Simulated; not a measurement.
# Eu3Ga8, PBE: a self-consistent calculation at fixed positions

Program: an electronic-structure code (development build), plane waves with its own PAW datasets. The cell is strained, with displaced atoms. It was generated, and needn't be a real material.

## Input

Lengths are in Å, energies in eV and positions fractional. Keys for the starting density, mixing and convergence are left out.

```yaml
crystal:
  lattice:
    - [0.043147, 4.368478, -0.043631]
    - [4.308774, 0.043473, 0.077455]
    - [1.948849, 2.334874, -12.73114]
  atoms:
    - { symbol: Eu, position: [0.027848, 0.989198, 0.980101] }
    - { symbol: Ga, position: [0.076412, 0.599923, 0.815953] }
    - { symbol: Ga, position: [0.893469, 0.433912, 0.193762] }
    - { symbol: Ga, position: [0.252432, 0.2211, 0.497743] }
    - { symbol: Ga, position: [0.806895, 0.737662, 0.509541] }
    - { symbol: Ga, position: [0.162578, 0.712483, 0.623261] }
    - { symbol: Ga, position: [0.800792, 0.296707, 0.394282] }
    - { symbol: Ga, position: [0.448873, 0.50068, 0.108761] }
    - { symbol: Ga, position: [0.53449, 0.537022, 0.892054] }
    - { symbol: Eu, position: [0.335498, 0.893662, 0.300259] }
    - { symbol: Eu, position: [0.620183, 0.140114, 0.714114] }
kpoints:
  mp_grid: { grid: [4, 4, 2], shift: [0.5, 0.5, 0.0] }
magnetization:
  spin_polarized: false
scf:
  occupations: { method: fermi_dirac }
  lower_state_search: "off"
hamiltonian:
  pseudopotentials: { kind: paw }
  xc: pbe
basis:
  ecutwfc: 420
```

## Result

- Free energy: -56548.6179 eV per cell, -5140.7834 eV per atom (its zero depends on the PAW datasets)
- Energy extrapolated to zero smearing: -56547.2939 eV per cell
- Valence electrons: 155
- k-points at the start of the run: 16
- Spin: not polarised

Electrons near each atom are the smooth valence density's integral over a sphere (radii in Å: Eu 1.40, Ga 1.40). The spheres may overlap, only waves up to 11 Å⁻¹ are summed, and the values aren't ionic charges.

| Atom | Electrons |
|---|---|
| Eu 1 | 14.71 |
| Ga 2 | 12.31 |
| Ga 3 | 12.13 |
| Ga 4 | 12.12 |
| Ga 5 | 12.13 |
| Ga 6 | 12.22 |
| Ga 7 | 12.24 |
| Ga 8 | 12.09 |
| Ga 9 | 12.19 |
| Eu 10 | 14.72 |
| Eu 11 | 14.71 |

Long-wave Fourier components of the smooth valence density, as its integral over the cell times exp(-iG·r), in electrons:

| h k l | d, Å | Re | Im |
|---|---|---|---|
| 0 0 1 | 12.740 | -7.66 | 3.73 |
| 0 0 2 | 6.370 | 3.73 | 5.49 |
| 1 0 1 | 4.319 | -2.48 | -0.57 |
| 1 0 0 | 4.290 | 6.60 | -3.37 |
| 0 1 0 | 4.271 | -13.9 | 3.74 |
| 0 0 3 | 4.247 | -9.37 | 3.48 |
| 0 1 1 | 4.221 | -21.7 | 5.61 |
| 1 0 2 | 3.917 | 6.91 | 0.13 |
| 0 1 -1 | 3.898 | -3.16 | 2.45 |
| 1 0 -1 | 3.852 | -4.97 | -3.39 |
| 0 1 2 | 3.786 | 9.34 | 5.50 |
| 1 0 3 | 3.350 | 10.7 | 2.59 |
| 0 1 -2 | 3.349 | 2.31 | -4.08 |
| 1 0 -2 | 3.283 | 14.3 | -2.70 |

This state isn't known to be the ground state.
